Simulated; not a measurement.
# CdAgF3, HSE06 with spin-orbit coupling: a self-consistent calculation at fixed positions

Program: an electronic-structure code (development build), plane waves with its own PAW datasets. The cell is a known structure type with other elements put in, then strained and with its atoms displaced. It was generated, and needn't be a real material.

## Input

Lengths are in Å, energies in eV and positions fractional. Keys for the starting density, mixing and convergence are left out.

```yaml
crystal:
  lattice:
    - [4.17468, 0.013677, -0.000524]
    - [0.013677, 4.179693, -0.024021]
    - [-0.000524, -0.024021, 4.125989]
  atoms:
    - { symbol: Cd, position: [0.504968, 0.496126, 0.501859] }
    - { symbol: Ag, position: [0.014327, 0.999015, 0.007111] }
    - { symbol: F, position: [0.505177, 0.511954, 0.006839] }
    - { symbol: F, position: [0.004375, 0.499188, 0.491476] }
    - { symbol: F, position: [0.503078, 0.994014, 0.502784] }
kpoints:
  mp_grid: { grid: [3, 3, 3], shift: [0, 0, 0] }
magnetization:
  noncollinear: true
  spin_orbit: true
scf:
  occupations: { method: fermi_dirac }
hamiltonian:
  pseudopotentials: { kind: paw_fr }
  xc: hse06
basis:
  ecutwfc: 420
```

## Result

The hybrid ran on the mesh above. Its free energy and density were then corrected to a 4×4×4 mesh, by adding the change that a PBE run showed between the two meshes.

- Free energy: -18273.8900 eV per cell, -3654.7780 eV per atom (its zero depends on the PAW datasets)
- Valence electrons: 60
- k-points at the start of the run: 14
- Spin: spinor wavefunctions, with every site's spin moment under 0.01 μB

Electrons near each atom are the smooth valence density's integral over a sphere (radii in Å: Cd 1.40, Ag 1.40, F 0.96). The spheres may overlap, only waves up to 11 Å⁻¹ are summed, and the values aren't ionic charges.

| Atom | Electrons |
|---|---|
| Cd 1 | 19.16 |
| Ag 2 | 17.64 |
| F 3 | 6.78 |
| F 4 | 6.77 |
| F 5 | 6.77 |

Long-wave Fourier components of the smooth valence density, as its integral over the cell times exp(-iG·r), in electrons:

| h k l | d, Å | Re | Im |
|---|---|---|---|
| 0 1 0 | 4.179 | -7.09 | 0.38 |
| 1 0 0 | 4.175 | -7.16 | -0.71 |
| 0 0 1 | 4.126 | -7.10 | -0.98 |
| 1 1 0 | 2.963 | 20.4 | -1.71 |
| 0 1 -1 | 2.953 | 20.4 | 0.73 |
| 1 -1 0 | 2.944 | 20.3 | -1.22 |
| 1 0 -1 | 2.935 | 20.3 | -0.45 |
| 1 0 1 | 2.934 | 20.2 | -2.19 |
| 0 1 1 | 2.919 | 20.3 | 0.55 |
| 1 1 -1 | 2.416 | 13.6 | -0.98 |
| 1 -1 1 | 2.406 | 13.4 | -0.97 |
| 1 1 1 | 2.397 | 13.4 | -1.71 |
| 1 -1 -1 | 2.387 | 13.4 | -0.23 |
| 0 2 0 | 2.090 | 31.5 | 0.33 |

This state isn't known to be the ground state.
